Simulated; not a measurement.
# BeCo, r2SCANh: a self-consistent calculation at fixed positions

Program: an electronic-structure code (development build), plane waves with its own PAW datasets. The cell is a known structure type with other elements put in, at an estimated volume. It was generated, and needn't be a real material.

## Input

Lengths are in Å, energies in eV and positions fractional. Keys for the starting density, mixing and convergence are left out.

```yaml
crystal:
  lattice:
    - [0.0, 2.102805, 2.102805]
    - [2.102805, 0.0, 2.102805]
    - [2.102805, 2.102805, 0.0]
  atoms:
    - { symbol: Be, position: [0.0, 0.0, 0.0] }
    - { symbol: Co, position: [0.25, 0.25, 0.25] }
kpoints:
  mp_grid: { grid: [5, 5, 5], shift: [0, 0, 0] }
magnetization:
  spin_polarized: false
scf:
  occupations: { method: cold, width: 0.2501 }
hamiltonian:
  pseudopotentials: { kind: paw }
  xc: r2scanh
basis:
  ecutwfc: 500
```

## Result

The hybrid ran on the mesh above. Its free energy and density were then corrected to a 7×7×7 mesh, by adding the change that an r2SCAN run showed between the two meshes.

- Free energy: -5219.6177 eV per cell, -2609.8089 eV per atom (its zero depends on the PAW datasets)
- Valence electrons: 19
- k-points at the start of the run: 10
- Spin: not polarised

Electrons near each atom are the smooth valence density's integral over a sphere (radii in Å: Be 1.31, Co 1.39). The spheres may overlap, only waves up to 11 Å⁻¹ are summed, and the values aren't ionic charges.

| Atom | Electrons |
|---|---|
| Be 1 | 4.24 |
| Co 2 | 17.28 |

Long-wave Fourier components of the smooth valence density, as its integral over the cell times exp(-iG·r), in electrons:

| h k l | d, Å | Re | Im |
|---|---|---|---|
| 0 0 1 | 2.428 | 0.33 | -11.2 |
| 0 1 0 | 2.428 | 0.33 | -11.2 |
| 1 0 0 | 2.428 | 0.33 | -11.2 |
| 1 1 1 | 2.428 | 0.33 | 11.2 |
| 0 1 1 | 2.103 | -9.93 | 0.00 |
| 1 0 1 | 2.103 | -9.93 | 0.00 |
| 1 1 0 | 2.103 | -9.93 | 0.00 |
| 1 2 1 | 1.487 | 7.01 | 0.00 |
| 2 1 1 | 1.487 | 7.01 | 0.00 |
| 0 1 -1 | 1.487 | 7.01 | 0.00 |
| 1 0 -1 | 1.487 | 7.01 | 0.00 |
| 1 1 2 | 1.487 | 7.01 | 0.00 |
| 1 -1 0 | 1.487 | 7.01 | 0.00 |
| 0 1 2 | 1.268 | -0.11 | 5.60 |

This state isn't known to be the ground state.
